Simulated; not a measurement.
# P2Ba2O8, r2SCAN: a self-consistent calculation at fixed positions

Program: an electronic-structure code (development build), plane waves with its own PAW datasets. The cell is a crystal's, with a point defect. It was generated, and needn't be a real material.

## Input

Lengths are in Å, energies in eV and positions fractional. Keys for the starting density, mixing and convergence are left out.

```yaml
crystal:
  lattice:
    - [5.642028, -0.040399, 0.034372]
    - [-2.856, 4.99539, 0.001491]
    - [-2.78974, 1.705536, 7.096204]
  atoms:
    - { symbol: P, position: [0.424534, 0.588638, 0.225078] }
    - { symbol: P, position: [0.593775, 0.394853, 0.781335] }
    - { symbol: Ba, position: [0.994575, 0.994834, 0.005523] }
    - { symbol: Ba, position: [0.19665, 0.773269, 0.618367] }
    - { symbol: O, position: [0.327816, 0.665098, 0.001933] }
    - { symbol: O, position: [0.66751, 0.334552, 0.007197] }
    - { symbol: O, position: [0.28069, 0.69898, 0.297471] }
    - { symbol: O, position: [0.272728, 0.254465, 0.290124] }
    - { symbol: O, position: [0.739017, 0.727566, 0.291606] }
    - { symbol: O, position: [0.707913, 0.267996, 0.69378] }
    - { symbol: O, position: [0.271344, 0.275398, 0.70566] }
    - { symbol: O, position: [0.716439, 0.725607, 0.700704] }
kpoints:
  mp_grid: { grid: [4, 4, 3], shift: [0.5, 0.0, 0.0] }
magnetization:
  spin_polarized: false
scf:
  occupations: { method: fermi_dirac }
  lower_state_search: "off"
hamiltonian:
  pseudopotentials: { kind: paw }
  xc: r2scan
basis:
  ecutwfc: 500
```

## Result

- Free energy: -18004.8444 eV per cell, -1500.4037 eV per atom (its zero depends on the PAW datasets)
- Energy extrapolated to zero smearing: -18004.6337 eV per cell
- Valence electrons: 78
- k-points at the start of the run: 24
- Spin: not polarised

Electrons near each atom are the smooth valence density's integral over a sphere (radii in Å: P 1.39, Ba 1.40, O 0.95). The spheres may overlap, only waves up to 11 Å⁻¹ are summed, and the values aren't ionic charges.

| Atom | Electrons |
|---|---|
| P 1 | 9.03 |
| P 2 | 8.76 |
| Ba 3 | 7.32 |
| Ba 4 | 7.30 |
| O 5 | 5.78 |
| O 6 | 5.69 |
| O 7 | 5.74 |
| O 8 | 5.71 |
| O 9 | 5.87 |
| O 10 | 5.78 |
| O 11 | 5.83 |
| O 12 | 5.76 |

Long-wave Fourier components of the smooth valence density, as its integral over the cell times exp(-iG·r), in electrons:

| h k l | d, Å | Re | Im |
|---|---|---|---|
| 0 0 1 | 7.107 | 4.95 | 4.47 |
| 0 1 0 | 4.836 | -8.28 | 5.71 |
| 1 -1 -1 | 4.803 | -7.81 | 6.49 |
| 1 0 0 | 4.770 | -7.66 | -5.37 |
| 0 1 1 | 4.521 | 9.32 | -2.96 |
| 1 -1 0 | 4.492 | 9.23 | -2.87 |
| 1 0 -1 | 4.412 | 8.50 | 3.32 |
| 1 0 1 | 3.624 | -8.45 | 3.06 |
| 0 1 -1 | 3.623 | -8.54 | -3.93 |
| 1 -1 -2 | 3.610 | -9.30 | -4.05 |
| 0 0 2 | 3.553 | -13.9 | -6.28 |
| 0 1 2 | 3.250 | 4.35 | 0.02 |
| 1 -1 1 | 3.238 | 6.33 | -1.64 |
| 1 0 -2 | 3.188 | 4.32 | 0.74 |

This state isn't known to be the ground state.
